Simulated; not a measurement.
# Cd4Sb4Mo2, r2SCAN: a self-consistent calculation at fixed positions

Program: an electronic-structure code (development build), plane waves with its own PAW datasets. The cell is a known structure type with other elements put in, at an estimated volume. It was generated, and needn't be a real material.

## Input

Lengths are in Å, energies in eV and positions fractional. Keys for the starting density, mixing and convergence are left out.

```yaml
crystal:
  lattice:
    - [0.0, 0.0, 6.602487]
    - [6.703806, -3.411385, 3.301244]
    - [6.703806, 3.411385, -3.301244]
  atoms:
    - { symbol: Cd, position: [0.29777, 0.06494, 0.66048] }
    - { symbol: Cd, position: [0.70223, 0.93506, 0.33952] }
    - { symbol: Cd, position: [0.20223, 0.66048, 0.06494] }
    - { symbol: Cd, position: [0.79777, 0.33952, 0.93506] }
    - { symbol: Sb, position: [0.29336, 0.81765, 0.40437] }
    - { symbol: Sb, position: [0.70664, 0.18235, 0.59563] }
    - { symbol: Sb, position: [0.20664, 0.40437, 0.81765] }
    - { symbol: Sb, position: [0.79336, 0.59563, 0.18235] }
    - { symbol: Mo, position: [0.25, 0.5, 0.5] }
    - { symbol: Mo, position: [0.75, 0.5, 0.5] }
kpoints:
  mp_grid: { grid: [4, 3, 3], shift: [0.0, 0.5, 0.5] }
magnetization:
  spin_polarized: false
scf:
  occupations: { method: fermi_dirac, width: 0.0102 }
  lower_state_search: "off"
hamiltonian:
  pseudopotentials: { kind: paw }
  xc: r2scan
basis:
  ecutwfc: 500
```

## Result

- Free energy: -69001.4288 eV per cell, -6900.1429 eV per atom (its zero depends on the PAW datasets)
- Energy extrapolated to zero smearing: -69001.4264 eV per cell
- Valence electrons: 168
- k-points at the start of the run: 14
- Spin: not polarised

Electrons near each atom are the smooth valence density's integral over a sphere (radii in Å: Cd 1.40, Sb 1.40, Mo 1.40). The spheres may overlap, only waves up to 11 Å⁻¹ are summed, and the values aren't ionic charges.

| Atom | Electrons |
|---|---|
| Cd 1 | 18.54 |
| Cd 2 | 18.54 |
| Cd 3 | 18.54 |
| Cd 4 | 18.54 |
| Sb 5 | 13.17 |
| Sb 6 | 13.17 |
| Sb 7 | 13.17 |
| Sb 8 | 13.17 |
| Mo 9 | 12.69 |
| Mo 10 | 12.69 |

Long-wave Fourier components of the smooth valence density, as its integral over the cell times exp(-iG·r), in electrons:

| h k l | d, Å | Re | Im |
|---|---|---|---|
| 0 1 1 | 6.704 | 22.5 | 0.00 |
| 0 0 1 | 6.081 | -20.8 | 0.00 |
| 0 1 0 | 6.081 | -20.8 | 0.00 |
| 1 0 -2 | 3.873 | 18.0 | 0.00 |
| 1 2 0 | 3.873 | -18.0 | 0.00 |
| 1 1 1 | 3.873 | 18.0 | 0.00 |
| 1 -1 -1 | 3.873 | -18.0 | 0.00 |
| 0 1 2 | 3.739 | -28.5 | 0.00 |
| 0 2 1 | 3.739 | -28.5 | 0.00 |
| 0 1 -1 | 3.411 | -64.0 | 0.00 |
| 0 2 2 | 3.352 | -73.9 | 0.00 |
| 2 1 -1 | 3.301 | 78.2 | 0.00 |
| 0 0 2 | 3.040 | 17.0 | 0.00 |
| 0 2 0 | 3.040 | 17.0 | 0.00 |

This state isn't known to be the ground state.
